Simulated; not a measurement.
# F4Cs2Ag, a composed functional: a self-consistent calculation at fixed positions

Program: an electronic-structure code (development build), plane waves with its own PAW datasets. The cell is a known structure type with other elements put in, at an estimated volume, with no exact symmetry. It was generated, and needn't be a real material.

## Input

Lengths are in Å, energies in eV and positions fractional. Keys for the starting density, mixing and convergence are left out.

```yaml
crystal:
  lattice:
    - [0.00727137, 4.50289809, -0.00137558]
    - [4.50001007, 0.00727137, 0.00503844]
    - [2.24583703, 2.25721602, -6.97447654]
  atoms:
    - { symbol: F, position: [0.168428, 0.16422, 0.673205] }
    - { symbol: F, position: [0.863435, 0.850296, 0.287338] }
    - { symbol: Cs, position: [0.359361, 0.339806, 0.276604] }
    - { symbol: Cs, position: [0.586611, 0.632555, 0.742476] }
    - { symbol: F, position: [0.552066, 0.01674, 0.995964] }
    - { symbol: F, position: [0.999876, 0.506412, 0.992475] }
    - { symbol: Ag, position: [0.972068, 0.035831, 0.027511] }
kpoints:
  mp_grid: { grid: [4, 4, 3], shift: [0.0, 0.0, 0.0] }
magnetization:
  spin_polarized: false
scf:
  occupations: { method: gaussian, width: 0.1089 }
  lower_state_search: "off"
hamiltonian:
  pseudopotentials: { kind: paw }
  xc: { exchange: slater, correlation: lda }
basis:
  ecutwfc: 420
```

## Result

- Free energy: -21645.1517 eV per cell, -3092.1645 eV per atom (its zero depends on the PAW datasets)
- Energy extrapolated to zero smearing: -21645.1465 eV per cell
- Valence electrons: 65
- k-points at the start of the run: 26
- Spin: not polarised

Electrons near each atom are the smooth valence density's integral over a sphere (radii in Å: F 0.96, Cs 1.40, Ag 1.40). The spheres may overlap, only waves up to 11 Å⁻¹ are summed, and the values aren't ionic charges.

| Atom | Electrons |
|---|---|
| F 1 | 6.60 |
| F 2 | 6.73 |
| Cs 3 | 6.70 |
| Cs 4 | 6.70 |
| F 5 | 6.68 |
| F 6 | 6.67 |
| Ag 7 | 18.45 |

Long-wave Fourier components of the smooth valence density, as its integral over the cell times exp(-iG·r), in electrons:

| h k l | d, Å | Re | Im |
|---|---|---|---|
| 0 0 1 | 6.976 | 24.4 | -2.87 |
| 1 0 1 | 4.286 | 16.8 | 1.77 |
| 0 1 0 | 4.286 | 15.6 | -4.67 |
| 1 0 0 | 4.285 | 14.9 | 2.59 |
| 0 1 1 | 4.280 | 14.0 | -5.97 |
| 0 0 2 | 3.488 | 8.42 | -5.19 |
| 0 1 -1 | 3.238 | 8.00 | 1.81 |
| 1 0 2 | 3.236 | 8.23 | -1.48 |
| 1 0 -1 | 3.234 | 6.84 | 9.78 |
| 0 1 2 | 3.230 | 5.48 | -10.1 |
| 1 1 1 | 3.188 | 19.8 | 0.37 |
| 1 -1 0 | 3.178 | 18.7 | 5.97 |
| 1 1 0 | 2.901 | -2.35 | 2.31 |
| 1 1 2 | 2.898 | -3.60 | -3.47 |

This state isn't known to be the ground state.
